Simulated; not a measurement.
# ReSe2Rb, PBE: a self-consistent calculation at fixed positions

Program: an electronic-structure code (development build), plane waves with its own PAW datasets. The cell is a known structure type with other elements put in, at an estimated volume. It was generated, and needn't be a real material.

## Input

Lengths are in Å, energies in eV and positions fractional. Keys for the starting density, mixing and convergence are left out.

```yaml
crystal:
  lattice:
    - [4.075085, 0.0, 0.0]
    - [-2.037543, 3.529129, 0.0]
    - [0.0, -2.352749, 7.693338]
  atoms:
    - { symbol: Re, position: [0.5, 0.0, 0.5] }
    - { symbol: Se, position: [0.2311, 0.4622, 0.6933] }
    - { symbol: Se, position: [0.7689, 0.5378, 0.3067] }
    - { symbol: Rb, position: [0.0, 0.0, 0.0] }
kpoints:
  mp_grid: { grid: [5, 5, 3], shift: [0.0, 0.5, 0.5] }
magnetization:
  spin_polarized: false
scf:
  occupations: { method: fermi_dirac }
  lower_state_search: "off"
hamiltonian:
  pseudopotentials: { kind: paw }
  xc: pbe
basis:
  ecutwfc: 420
```

## Result

- Free energy: -25073.5362 eV per cell, -6268.3840 eV per atom (its zero depends on the PAW datasets)
- Energy extrapolated to zero smearing: -25073.4273 eV per cell
- Valence electrons: 56
- k-points at the start of the run: 24
- Spin: not polarised

Electrons near each atom are the smooth valence density's integral over a sphere (radii in Å: Re 1.40, Se 1.40, Rb 1.40). The spheres may overlap, only waves up to 11 Å⁻¹ are summed, and the values aren't ionic charges.

| Atom | Electrons |
|---|---|
| Re 1 | 13.10 |
| Se 2 | 14.97 |
| Se 3 | 14.97 |
| Rb 4 | 7.48 |

Long-wave Fourier components of the smooth valence density, as its integral over the cell times exp(-iG·r), in electrons:

| h k l | d, Å | Re | Im |
|---|---|---|---|
| 0 0 1 | 7.693 | -16.3 | 0.00 |
| 0 0 2 | 3.847 | -3.49 | 0.00 |
| 1 0 0 | 3.489 | -1.67 | 0.00 |
| 1 -1 0 | 3.489 | -1.67 | 0.00 |
| 0 1 -1 | 3.489 | -1.66 | 0.00 |
| 1 0 -1 | 3.375 | -8.78 | 0.00 |
| 1 -1 1 | 3.375 | -8.78 | 0.00 |
| 0 1 0 | 3.375 | -8.77 | 0.00 |
| 1 0 1 | 3.011 | 31.7 | 0.00 |
| 0 1 -2 | 3.011 | 31.7 | 0.00 |
| 1 -1 -1 | 3.011 | 31.7 | 0.00 |
| 0 1 1 | 2.804 | 7.79 | 0.00 |
| 1 0 -2 | 2.804 | 7.79 | 0.00 |
| 1 -1 2 | 2.804 | 7.79 | 0.00 |

This state isn't known to be the ground state.
